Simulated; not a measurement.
# Bi4Eu2I2O8H, PBEsol: a self-consistent calculation at fixed positions

Program: an electronic-structure code (development build), plane waves with its own PAW datasets. The cell is a crystal's, with a point defect. It was generated, and needn't be a real material.

## Input

Lengths are in Å, energies in eV and positions fractional. Keys for the starting density, mixing and convergence are left out.

```yaml
crystal:
  lattice:
    - [7.969123, 0.014484, 0.001499]
    - [0.007242, 3.974762, 0.001614]
    - [3.986388, 0.011176, 9.672192]
  atoms:
    - { symbol: Bi, position: [0.377872, 0.489171, 0.73677], spin: 0.0 }
    - { symbol: Bi, position: [0.879107, 0.503231, 0.739624], spin: 0.0 }
    - { symbol: Bi, position: [0.111683, 0.507933, 0.260697], spin: 0.0 }
    - { symbol: Bi, position: [0.611207, 0.497579, 0.256556], spin: 0.0 }
    - { symbol: Eu, position: [0.998461, 0.012467, 0.991656], spin: 7.0 }
    - { symbol: Eu, position: [0.497775, 0.999629, 0.002878], spin: 7.0 }
    - { symbol: I, position: [0.254152, 0.005664, 0.496843], spin: 0.0 }
    - { symbol: I, position: [0.747478, 0.010594, 0.501336], spin: 0.0 }
    - { symbol: O, position: [0.322255, 0.997469, 0.855393], spin: 0.0 }
    - { symbol: O, position: [0.825052, 0.004886, 0.853547], spin: 0.0 }
    - { symbol: O, position: [0.07925, 0.489021, 0.846974], spin: 0.0 }
    - { symbol: O, position: [0.567893, 0.49944, 0.848933], spin: 0.0 }
    - { symbol: O, position: [0.189842, 0.010926, 0.144801], spin: 0.0 }
    - { symbol: O, position: [0.67343, 0.999738, 0.142661], spin: 0.0 }
    - { symbol: O, position: [0.426646, 0.496923, 0.14853], spin: 0.0 }
    - { symbol: O, position: [0.920119, 0.500074, 0.153699], spin: 0.0 }
    - { symbol: H, position: [0.264984, 0.523569, 0.985764], spin: 0.0 }
kpoints:
  mp_grid: { grid: [3, 5, 2], shift: [0.5, 0.5, 0.5] }
magnetization:
  spin_polarized: true
scf:
  occupations: { method: fermi_dirac }
hamiltonian:
  pseudopotentials: { kind: paw }
  xc: pbesol
basis:
  ecutwfc: 420
```

## Result

- Free energy: -85669.5741 eV per cell, -5039.3867 eV per atom (its zero depends on the PAW datasets)
- Energy extrapolated to zero smearing: -85669.4062 eV per cell
- Valence electrons: 177
- k-points at the start of the run: 15
- Spin: collinear
- Total spin moment of the cell: about 11.1 μB

Electrons near each atom are the smooth valence density's integral over a sphere (radii in Å: Bi 1.40, Eu 1.40, I 1.40, O 0.95, H 0.66). The spheres may overlap, only waves up to 11 Å⁻¹ are summed, and the values aren't ionic charges. The spin moments are the program's own, from other spheres that don't overlap.

| Atom | Electrons | Spin moment, μB |
|---|---|---|
| Bi 1 | 12.71 | -0.01 |
| Bi 2 | 12.67 | -0.01 |
| Bi 3 | 12.67 | 0.00 |
| Bi 4 | 12.73 | 0.00 |
| Eu 5 | 14.71 | 6.02 |
| Eu 6 | 14.74 | 5.97 |
| I 7 | 15.09 | -0.02 |
| I 8 | 15.09 | -0.02 |
| O 9 | 5.61 | -0.15 |
| O 10 | 5.64 | -0.05 |
| O 11 | 5.65 | -0.07 |
| O 12 | 5.61 | -0.10 |
| O 13 | 5.61 | -0.11 |
| O 14 | 5.64 | -0.06 |
| O 15 | 5.65 | -0.08 |
| O 16 | 5.62 | -0.07 |
| H 17 | 0.50 | -0.49 |

Long-wave Fourier components of the smooth valence density, as its integral over the cell times exp(-iG·r), in electrons:

| h k l | d, Å | Re | Im |
|---|---|---|---|
| 0 0 1 | 9.671 | 25.0 | 0.52 |
| 1 0 1 | 7.369 | -0.26 | 0.60 |
| 1 0 0 | 7.367 | -1.46 | -1.56 |
| 1 0 2 | 5.013 | 0.24 | 2.28 |
| 1 0 -1 | 5.012 | -0.26 | -2.28 |
| 0 0 2 | 4.836 | -2.58 | 0.36 |
| 2 0 1 | 3.985 | 8.25 | -0.94 |
| 0 1 0 | 3.975 | 8.04 | -3.07 |
| 2 0 2 | 3.685 | -1.42 | 1.83 |
| 2 0 0 | 3.684 | 1.62 | 1.85 |
| 0 1 1 | 3.677 | 2.32 | 0.23 |
| 0 1 -1 | 3.675 | 0.69 | -0.32 |
| 1 1 1 | 3.504 | -0.70 | -0.20 |
| 1 1 0 | 3.503 | -0.61 | 0.35 |

This state isn't known to be the ground state.
